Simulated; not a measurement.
# CaO, ωPBEh: a self-consistent calculation at fixed positions

Program: an electronic-structure code (development build), plane waves with its own PAW datasets. The cell matches entry 1000044 of the Crystallography Open Database, at 1.097 times its volume per atom.

## Input

Lengths are in Å, energies in eV and positions fractional. Keys for the starting density, mixing and convergence are left out.

```yaml
crystal:
  lattice:
    - [0.0, 2.474563, 2.474563]
    - [2.474563, 0.0, 2.474563]
    - [2.474563, 2.474563, 0.0]
  atoms:
    - { symbol: Ca, position: [0.0, 0.0, 0.0] }
    - { symbol: O, position: [0.5, 0.5, 0.5] }
kpoints:
  mp_grid: { grid: [4, 4, 4], shift: [0, 0, 0] }
magnetization:
  spin_polarized: false
scf:
  occupations: { method: fermi_dirac }
hamiltonian:
  pseudopotentials: { kind: paw }
  xc: wpbeh
basis:
  ecutwfc: 420
```

## Result

The hybrid ran on the mesh above. Its free energy and density were then corrected to a 6×6×6 mesh, by adding the change that a PBE run showed between the two meshes.

- Free energy: -2389.4132 eV per cell, -1194.7066 eV per atom (its zero depends on the PAW datasets)
- Valence electrons: 16
- k-points at the start of the run: 8
- Spin: not polarised

Electrons near each atom are the smooth valence density's integral over a sphere (radii in Å: Ca 1.40, O 0.95). The spheres may overlap, only waves up to 11 Å⁻¹ are summed, and the values aren't ionic charges.

| Atom | Electrons |
|---|---|
| Ca 1 | 8.50 |
| O 2 | 5.66 |

Long-wave Fourier components of the smooth valence density, as its integral over the cell times exp(-iG·r), in electrons:

| h k l | d, Å | Re | Im |
|---|---|---|---|
| 0 0 1 | 2.857 | 0.95 | 0.00 |
| 0 1 0 | 2.857 | 0.95 | 0.00 |
| 1 0 0 | 2.857 | 0.95 | 0.00 |
| 1 1 1 | 2.857 | 0.95 | 0.00 |
| 0 1 1 | 2.475 | 8.67 | 0.00 |
| 1 0 1 | 2.475 | 8.67 | 0.00 |
| 1 1 0 | 2.475 | 8.67 | 0.00 |
| 0 1 -1 | 1.750 | 5.21 | 0.00 |
| 1 0 -1 | 1.750 | 5.21 | 0.00 |
| 1 1 2 | 1.750 | 5.21 | 0.00 |
| 1 2 1 | 1.750 | 5.21 | 0.00 |
| 1 -1 0 | 1.750 | 5.21 | 0.00 |
| 2 1 1 | 1.750 | 5.21 | 0.00 |
| 0 1 2 | 1.492 | 0.28 | 0.00 |

This state isn't known to be the ground state.
